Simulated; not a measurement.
# PdMn3N, a composed functional: a self-consistent calculation at fixed positions

Program: an electronic-structure code (development build), plane waves with its own PAW datasets. The cell matches entry 1009045 of the Crystallography Open Database, at 0.989 times its volume per atom.

## Input

Lengths are in Å, energies in eV and positions fractional. Keys for the starting density, mixing and convergence are left out.

```yaml
crystal:
  lattice:
    - [3.963861, 0.0, 0.0]
    - [0.0, 3.963861, 0.0]
    - [0.0, 0.0, 3.963861]
  atoms:
    - { symbol: Pd, position: [0.0, 0.0, 0.0], spin: -1.0 }
    - { symbol: Mn, position: [0.0, 0.5, 0.5], spin: -4.5 }
    - { symbol: Mn, position: [0.5, 0.0, 0.5], spin: 4.5 }
    - { symbol: Mn, position: [0.5, 0.5, 0.0], spin: 4.5 }
    - { symbol: "N", position: [0.5, 0.5, 0.5] }
kpoints:
  mp_grid: { grid: [3, 3, 3], shift: [0, 0, 0] }
magnetization:
  spin_polarized: true
scf:
  occupations: { method: fermi_dirac }
hamiltonian:
  pseudopotentials: { kind: paw }
  xc:
    exchange: hjs_pbesol
    correlation: pbesol
    exx: { coeff: 0.328, omega: 0.295 }
basis:
  ecutwfc: 420
```

## Result

The hybrid ran on the mesh above. Its free energy and density were then corrected to a 5×5×5 mesh, by adding the change that a PBEsol run showed between the two meshes.

- Free energy: -18954.2664 eV per cell, -3790.8533 eV per atom (its zero depends on the PAW datasets)
- Valence electrons: 68
- k-points at the start of the run: 6
- Spin: collinear
- Total spin moment of the cell: about 3.9 μB

Electrons near each atom are the smooth valence density's integral over a sphere (radii in Å: Pd 1.40, Mn 1.40, N 1.02). The spheres may overlap, only waves up to 11 Å⁻¹ are summed, and the values aren't ionic charges. The spin moments are the program's own, from other spheres that don't overlap.

| Atom | Electrons | Spin moment, μB |
|---|---|---|
| Pd 1 | 17.50 | 0.04 |
| Mn 2 | 14.68 | -3.59 |
| Mn 3 | 14.68 | 3.60 |
| Mn 4 | 14.68 | 3.60 |
| N 5 | 5.21 | -0.05 |

Long-wave Fourier components of the smooth valence density, as its integral over the cell times exp(-iG·r), in electrons:

| h k l | d, Å | Re | Im |
|---|---|---|---|
| 0 0 1 | 3.964 | -1.90 | 0.00 |
| 0 1 0 | 3.964 | -1.90 | 0.00 |
| 1 0 0 | 3.964 | -1.92 | 0.00 |
| 0 1 1 | 2.803 | 4.37 | 0.00 |
| 0 1 -1 | 2.803 | 4.37 | 0.00 |
| 1 0 1 | 2.803 | 4.36 | 0.00 |
| 1 0 -1 | 2.803 | 4.36 | 0.00 |
| 1 1 0 | 2.803 | 4.36 | 0.00 |
| 1 -1 0 | 2.803 | 4.36 | 0.00 |
| 1 1 1 | 2.288 | 31.8 | 0.00 |
| 1 1 -1 | 2.288 | 31.8 | 0.00 |
| 1 -1 1 | 2.288 | 31.8 | 0.00 |
| 1 -1 -1 | 2.288 | 31.8 | 0.00 |
| 0 0 2 | 1.982 | 31.8 | 0.00 |

This state isn't known to be the ground state.
